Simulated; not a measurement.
# Pa, PBE: a self-consistent calculation at fixed positions

Program: an electronic-structure code (development build), plane waves with its own PAW datasets. The cell is a known structure type with other elements put in, at an estimated volume. It was generated, and needn't be a real material.

## Input

Lengths are in Å, energies in eV and positions fractional. Keys for the starting density, mixing and convergence are left out.

```yaml
crystal:
  lattice:
    - [0.0, 2.358066, 2.358066]
    - [2.358066, 0.0, 2.358066]
    - [2.358066, 2.358066, 0.0]
  atoms:
    - { symbol: Pa, position: [0.0, 0.0, 0.0] }
kpoints:
  mp_grid: { grid: [7, 7, 7], shift: [0.0, 0.0, 0.0] }
magnetization:
  spin_polarized: false
scf:
  occupations: { method: methfessel_paxton, width: 0.0826 }
  lower_state_search: "off"
hamiltonian:
  pseudopotentials: { kind: paw }
  xc: pbe
basis:
  ecutwfc: 420
```

## Result

- Free energy: -13647.7404 eV per cell, -13647.7404 eV per atom (its zero depends on the PAW datasets)
- Energy extrapolated to zero smearing: -13647.7398 eV per cell
- Valence electrons: 13
- k-points at the start of the run: 20
- Spin: not polarised

Electrons near each atom are the smooth valence density's integral over a sphere (radii in Å: Pa 1.40). The spheres may overlap, only waves up to 11 Å⁻¹ are summed, and the values aren't ionic charges.

| Atom | Electrons |
|---|---|
| Pa 1 | 9.92 |

Long-wave Fourier components of the smooth valence density, as its integral over the cell times exp(-iG·r), in electrons:

| h k l | d, Å | Re | Im |
|---|---|---|---|
| 0 0 1 | 2.723 | 3.83 | 0.00 |
| 0 1 0 | 2.723 | 3.83 | 0.00 |
| 1 0 0 | 2.723 | 3.83 | 0.00 |
| 1 1 1 | 2.723 | 3.83 | 0.00 |
| 0 1 1 | 2.358 | 2.70 | 0.00 |
| 1 0 1 | 2.358 | 2.70 | 0.00 |
| 1 1 0 | 2.358 | 2.70 | 0.00 |
| 1 2 1 | 1.667 | 0.71 | 0.00 |
| 2 1 1 | 1.667 | 0.71 | 0.00 |
| 0 1 -1 | 1.667 | 0.71 | 0.00 |
| 1 0 -1 | 1.667 | 0.71 | 0.00 |
| 1 1 2 | 1.667 | 0.71 | 0.00 |
| 1 -1 0 | 1.667 | 0.71 | 0.00 |
| 0 1 2 | 1.422 | 0.06 | 0.00 |

This state isn't known to be the ground state.
